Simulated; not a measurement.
# K2O4Cr2, r2SCAN +U: a self-consistent calculation at fixed positions

Program: an electronic-structure code (development build), plane waves with its own PAW datasets. The cell matches entry 1534559 of the Crystallography Open Database, at 0.970 times its volume per atom.

## Input

Lengths are in Å, energies in eV and positions fractional. Keys for the starting density, mixing and convergence are left out.

```yaml
crystal:
  lattice:
    - [1.50684349, 0.86998007, 5.90421259]
    - [-1.50684349, 0.86998007, 5.90421259]
    - [0.0, -3.47992027, 11.80842518]
  atoms:
    - { symbol: K, position: [0.0, 0.0, 0.0] }
    - { symbol: K, position: [0.0, 0.0, 0.5] }
    - { symbol: O, position: [0.2241, 0.2241, 0.11205] }
    - { symbol: O, position: [0.2241, 0.2241, 0.61205] }
    - { symbol: O, position: [0.7759, 0.7759, 0.38795] }
    - { symbol: O, position: [0.7759, 0.7759, 0.88795] }
    - { symbol: Cr, position: [0.5, 0.5, 0.25] }
    - { symbol: Cr, position: [0.5, 0.5, 0.75] }
kpoints:
  mp_grid: { grid: [7, 7, 4], shift: [0.5, 0.5, 0.0] }
magnetization:
  spin_polarized: true
scf:
  occupations: { method: fermi_dirac }
hamiltonian:
  pseudopotentials: { kind: paw }
  xc: r2scan
  hubbard:
    projectors: all-electron-ortho-atomic
    sites: [{ species: Cr, l: d, u: 3.26, j: 0.67 }]
basis:
  ecutwfc: 500
```

## Result

- Free energy: -12129.1537 eV per cell, -1516.1442 eV per atom (its zero depends on the PAW datasets)
- Energy extrapolated to zero smearing: -12129.1537 eV per cell
- Valence electrons: 70
- k-points at the start of the run: 99 (the crystal's symmetry wasn't imposed)
- Spin: collinear
- Total spin moment of the cell: about 0.0 μB

Electrons near each atom are the smooth valence density's integral over a sphere (radii in Å: K 1.40, O 0.95, Cr 1.40). The spheres may overlap, only waves up to 11 Å⁻¹ are summed, and the values aren't ionic charges. The spin moments are the program's own, from other spheres that don't overlap.

| Atom | Electrons | Spin moment, μB |
|---|---|---|
| K 1 | 8.01 | 0.00 |
| K 2 | 8.01 | 0.00 |
| O 3 | 5.79 | -0.01 |
| O 4 | 5.79 | 0.01 |
| O 5 | 5.79 | -0.01 |
| O 6 | 5.79 | 0.01 |
| Cr 7 | 13.91 | -2.42 |
| Cr 8 | 13.91 | 2.42 |

Long-wave Fourier components of the smooth valence density, as its integral over the cell times exp(-iG·r), in electrons:

| h k l | d, Å | Re | Im |
|---|---|---|---|
| 1 1 2 | 5.904 | -20.3 | 0.00 |
| 2 2 4 | 2.952 | 17.9 | 0.00 |
| 0 0 2 | 2.582 | -5.39 | 0.00 |
| 0 1 0 | 2.582 | -5.38 | 0.00 |
| 1 0 0 | 2.582 | -5.38 | 0.00 |
| 1 1 0 | 2.503 | 9.58 | 0.00 |
| 0 1 2 | 2.503 | 9.56 | 0.00 |
| 1 0 2 | 2.503 | 9.56 | 0.00 |
| 1 1 4 | 2.248 | 33.5 | 0.00 |
| 1 2 2 | 2.248 | 33.5 | 0.00 |
| 2 1 2 | 2.248 | 33.5 | 0.00 |
| 2 2 2 | 2.101 | 1.88 | 0.00 |
| 1 2 4 | 2.101 | 1.89 | 0.00 |
| 2 1 4 | 2.101 | 1.89 | 0.00 |

This state isn't known to be the ground state.
